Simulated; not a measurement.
# Tl4O10Ge2, a composed functional: a self-consistent calculation at fixed positions

Program: an electronic-structure code (development build), plane waves with its own PAW datasets. The cell is a known structure type with other elements put in, at an estimated volume. It was generated, and needn't be a real material.

## Input

Lengths are in Å, energies in eV and positions fractional. Keys for the starting density, mixing and convergence are left out.

```yaml
crystal:
  lattice:
    - [0.0, 5.510688, 0.0]
    - [7.858725, -2.755344, 0.0]
    - [0.0, 0.0, -5.393312]
  atoms:
    - { symbol: Tl, position: [0.38585, 0.33554, 0.75] }
    - { symbol: Tl, position: [0.61415, 0.66446, 0.25] }
    - { symbol: Tl, position: [0.05031, 0.66446, 0.75] }
    - { symbol: Tl, position: [0.94969, 0.33554, 0.25] }
    - { symbol: O, position: [0.579, 0.0, 0.471] }
    - { symbol: O, position: [0.421, 0.0, 0.971] }
    - { symbol: O, position: [0.2638, 0.1916, 0.334] }
    - { symbol: O, position: [0.7362, 0.8084, 0.834] }
    - { symbol: O, position: [0.0722, 0.8084, 0.334] }
    - { symbol: O, position: [0.9278, 0.1916, 0.834] }
    - { symbol: Ge, position: [0.6862, 0.0, 0.7874] }
    - { symbol: Ge, position: [0.3138, 0.0, 0.2874] }
    - { symbol: O, position: [0.735, 0.506, 0.525] }
    - { symbol: O, position: [0.265, 0.494, 0.025] }
    - { symbol: O, position: [0.229, 0.494, 0.525] }
    - { symbol: O, position: [0.771, 0.506, 0.025] }
kpoints:
  mp_grid: { grid: [4, 3, 4], shift: [0.5, 0.5, 0.0] }
magnetization:
  spin_polarized: false
scf:
  occupations: { method: cold, width: 0.281 }
  lower_state_search: "off"
hamiltonian:
  pseudopotentials: { kind: paw }
  xc: { exchange: { rpbe: 0.12, slater: 0.88 }, correlation: pbe }
basis:
  ecutwfc: 420
```

## Result

- Free energy: -58276.0416 eV per cell, -3642.2526 eV per atom (its zero depends on the PAW datasets)
- Energy extrapolated to zero smearing: -58276.0672 eV per cell
- Valence electrons: 140
- k-points at the start of the run: 18
- Spin: not polarised

Electrons near each atom are the smooth valence density's integral over a sphere (radii in Å: Tl 1.40, O 0.95, Ge 1.40). The spheres may overlap, only waves up to 11 Å⁻¹ are summed, and the values aren't ionic charges.

| Atom | Electrons |
|---|---|
| Tl 1 | 11.16 |
| Tl 2 | 11.16 |
| Tl 3 | 11.16 |
| Tl 4 | 11.16 |
| O 5 | 5.72 |
| O 6 | 5.72 |
| O 7 | 5.60 |
| O 8 | 5.60 |
| O 9 | 5.60 |
| O 10 | 5.60 |
| Ge 11 | 15.02 |
| Ge 12 | 15.02 |
| O 13 | 5.48 |
| O 14 | 5.48 |
| O 15 | 5.48 |
| O 16 | 5.48 |

Long-wave Fourier components of the smooth valence density, as its integral over the cell times exp(-iG·r), in electrons:

| h k l | d, Å | Re | Im |
|---|---|---|---|
| 0 1 0 | 7.859 | -1.20 | 0.00 |
| 1 0 0 | 5.200 | -5.49 | 0.00 |
| 1 -1 0 | 5.200 | -5.49 | 0.00 |
| 0 2 0 | 3.929 | 20.3 | 0.00 |
| 1 1 0 | 3.797 | -27.1 | 0.00 |
| 1 -2 0 | 3.797 | -27.1 | 0.00 |
| 1 0 1 | 3.744 | -14.3 | 7.03 |
| 1 0 -1 | 3.744 | 14.3 | 7.03 |
| 1 -1 1 | 3.744 | -14.3 | 7.03 |
| 1 -1 -1 | 3.744 | 14.3 | 7.03 |
| 1 1 1 | 3.105 | -41.0 | -1.82 |
| 1 1 -1 | 3.105 | 41.0 | -1.82 |
| 1 -2 1 | 3.105 | -41.0 | -1.82 |
| 1 -2 -1 | 3.105 | 41.0 | -1.82 |

This state isn't known to be the ground state.
